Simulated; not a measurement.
# Co3Au3Mn3, PBE: a self-consistent calculation at fixed positions

Program: an electronic-structure code (development build), plane waves with its own PAW datasets. The cell is a known structure type with other elements put in, then strained and with its atoms displaced. It was generated, and needn't be a real material.

## Input

Lengths are in Å, energies in eV and positions fractional. Keys for the starting density, mixing and convergence are left out.

```yaml
crystal:
  lattice:
    - [6.046962, -0.001238, -0.017501]
    - [-3.024553, 5.36229, -0.066023]
    - [-0.009903, -0.048857, 3.518603]
  atoms:
    - { symbol: Co, position: [0.297623, 0.017797, 0.077557] }
    - { symbol: Co, position: [0.737375, 0.757226, 0.978309] }
    - { symbol: Co, position: [0.972675, 0.224433, 0.02289] }
    - { symbol: Au, position: [0.323044, 0.678628, 0.016147] }
    - { symbol: Au, position: [0.6867, 0.308501, 0.961406] }
    - { symbol: Au, position: [0.992631, 0.970874, 0.473495] }
    - { symbol: Mn, position: [0.538764, 0.98219, 0.518544] }
    - { symbol: Mn, position: [0.423576, 0.416557, 0.438199] }
    - { symbol: Mn, position: [0.997636, 0.599301, 0.494864] }
kpoints:
  mp_grid: { grid: [4, 4, 5], shift: [0.5, 0.5, 0.0] }
magnetization:
  spin_polarized: false
scf:
  occupations: { method: fermi_dirac }
  lower_state_search: "off"
hamiltonian:
  pseudopotentials: { kind: paw }
  xc: pbe
basis:
  ecutwfc: 420
```

## Result

- Free energy: -66510.8682 eV per cell, -7390.0965 eV per atom (its zero depends on the PAW datasets)
- Energy extrapolated to zero smearing: -66510.5338 eV per cell
- Valence electrons: 153
- k-points at the start of the run: 40
- Spin: not polarised

Electrons near each atom are the smooth valence density's integral over a sphere (radii in Å: Co 1.39, Au 1.40, Mn 1.40). The spheres may overlap, only waves up to 11 Å⁻¹ are summed, and the values aren't ionic charges.

| Atom | Electrons |
|---|---|
| Co 1 | 17.98 |
| Co 2 | 17.37 |
| Co 3 | 17.66 |
| Au 4 | 18.58 |
| Au 5 | 18.76 |
| Au 6 | 18.64 |
| Mn 7 | 15.12 |
| Mn 8 | 14.53 |
| Mn 9 | 14.87 |

Long-wave Fourier components of the smooth valence density, as its integral over the cell times exp(-iG·r), in electrons:

| h k l | d, Å | Re | Im |
|---|---|---|---|
| 0 1 0 | 5.360 | 12.4 | 3.48 |
| 1 -1 0 | 5.268 | -3.15 | -2.33 |
| 1 0 0 | 5.266 | 0.76 | 1.67 |
| 0 0 1 | 3.518 | 18.6 | -10.2 |
| 1 -2 0 | 3.077 | 7.10 | -9.19 |
| 1 1 0 | 3.076 | 8.17 | -4.96 |
| 2 -1 0 | 3.023 | 8.73 | 10.8 |
| 0 1 -1 | 2.979 | 1.86 | -2.11 |
| 1 0 -1 | 2.950 | 7.94 | 5.86 |
| 1 -1 1 | 2.937 | -10.2 | 3.77 |
| 1 -1 -1 | 2.914 | -5.24 | 13.9 |
| 0 1 1 | 2.904 | -2.06 | -9.11 |
| 1 0 1 | 2.900 | -16.9 | 4.53 |
| 0 2 0 | 2.680 | 1.23 | -1.38 |

This state isn't known to be the ground state.
